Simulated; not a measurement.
# Cm4Si8, r2SCAN: a self-consistent calculation at fixed positions

Program: an electronic-structure code (development build), plane waves with its own PAW datasets. The cell is strained, with displaced atoms. It was generated, and needn't be a real material.

## Input

Lengths are in Å, energies in eV and positions fractional. Keys for the starting density, mixing and convergence are left out.

```yaml
crystal:
  lattice:
    - [0.030155, 8.03445, -0.050036]
    - [3.984386, 0.015077, 0.004241]
    - [1.992391, 2.059457, -7.10251]
  atoms:
    - { symbol: Cm, position: [0.010329, 0.999143, 0.9885] }
    - { symbol: Cm, position: [0.490253, 0.060791, 0.000858] }
    - { symbol: Cm, position: [0.367464, 0.271766, 0.504557] }
    - { symbol: Cm, position: [0.876593, 0.233563, 0.494294] }
    - { symbol: Si, position: [0.22587, 0.434964, 0.165684] }
    - { symbol: Si, position: [0.706149, 0.460596, 0.158287] }
    - { symbol: Si, position: [0.086987, 0.668355, 0.664344] }
    - { symbol: Si, position: [0.599706, 0.673806, 0.651738] }
    - { symbol: Si, position: [0.166138, 0.815023, 0.321733] }
    - { symbol: Si, position: [0.654672, 0.813504, 0.337308] }
    - { symbol: Si, position: [0.278484, 0.556603, 0.846234] }
    - { symbol: Si, position: [0.799999, 0.59288, 0.808608] }
kpoints:
  mp_grid: { grid: [3, 5, 3], shift: [0.5, 0.5, 0.0] }
magnetization:
  spin_polarized: false
scf:
  occupations: { method: fermi_dirac }
  lower_state_search: standard
hamiltonian:
  pseudopotentials: { kind: paw }
  xc: r2scan
basis:
  ecutwfc: 500
```

## Result

- Free energy: -69895.2826 eV per cell, -5824.6069 eV per atom (its zero depends on the PAW datasets)
- Energy extrapolated to zero smearing: -69895.1413 eV per cell
- Valence electrons: 104
- k-points at the start of the run: 23
- Spin: not polarised

Electrons near each atom are the smooth valence density's integral over a sphere (radii in Å: Cm 1.40, Si 1.40). The spheres may overlap, only waves up to 11 Å⁻¹ are summed, and the values aren't ionic charges.

| Atom | Electrons |
|---|---|
| Cm 1 | 15.54 |
| Cm 2 | 15.56 |
| Cm 3 | 15.54 |
| Cm 4 | 15.54 |
| Si 5 | 3.85 |
| Si 6 | 3.58 |
| Si 7 | 3.72 |
| Si 8 | 3.70 |
| Si 9 | 3.74 |
| Si 10 | 3.73 |
| Si 11 | 3.69 |
| Si 12 | 3.71 |

Long-wave Fourier components of the smooth valence density, as its integral over the cell times exp(-iG·r), in electrons:

| h k l | d, Å | Re | Im |
|---|---|---|---|
| 1 0 0 | 7.705 | 0.65 | -2.80 |
| 0 0 1 | 7.092 | -0.25 | 0.87 |
| 1 0 1 | 6.160 | -0.47 | -0.76 |
| 1 0 -1 | 4.608 | -0.59 | -3.26 |
| 2 0 1 | 3.877 | 18.7 | -17.2 |
| 2 0 0 | 3.853 | 16.0 | 17.2 |
| 0 1 0 | 3.838 | 15.5 | -20.9 |
| 0 1 1 | 3.834 | 18.0 | 14.1 |
| 1 0 2 | 3.636 | -0.61 | 0.92 |
| 1 1 1 | 3.554 | -1.51 | 1.65 |
| 0 0 2 | 3.546 | 38.4 | 1.10 |
| 1 -1 0 | 3.534 | 3.95 | -3.22 |
| 1 1 0 | 3.344 | 1.30 | 4.41 |
| 1 -1 -1 | 3.323 | -1.82 | -8.80 |

This state isn't known to be the ground state.
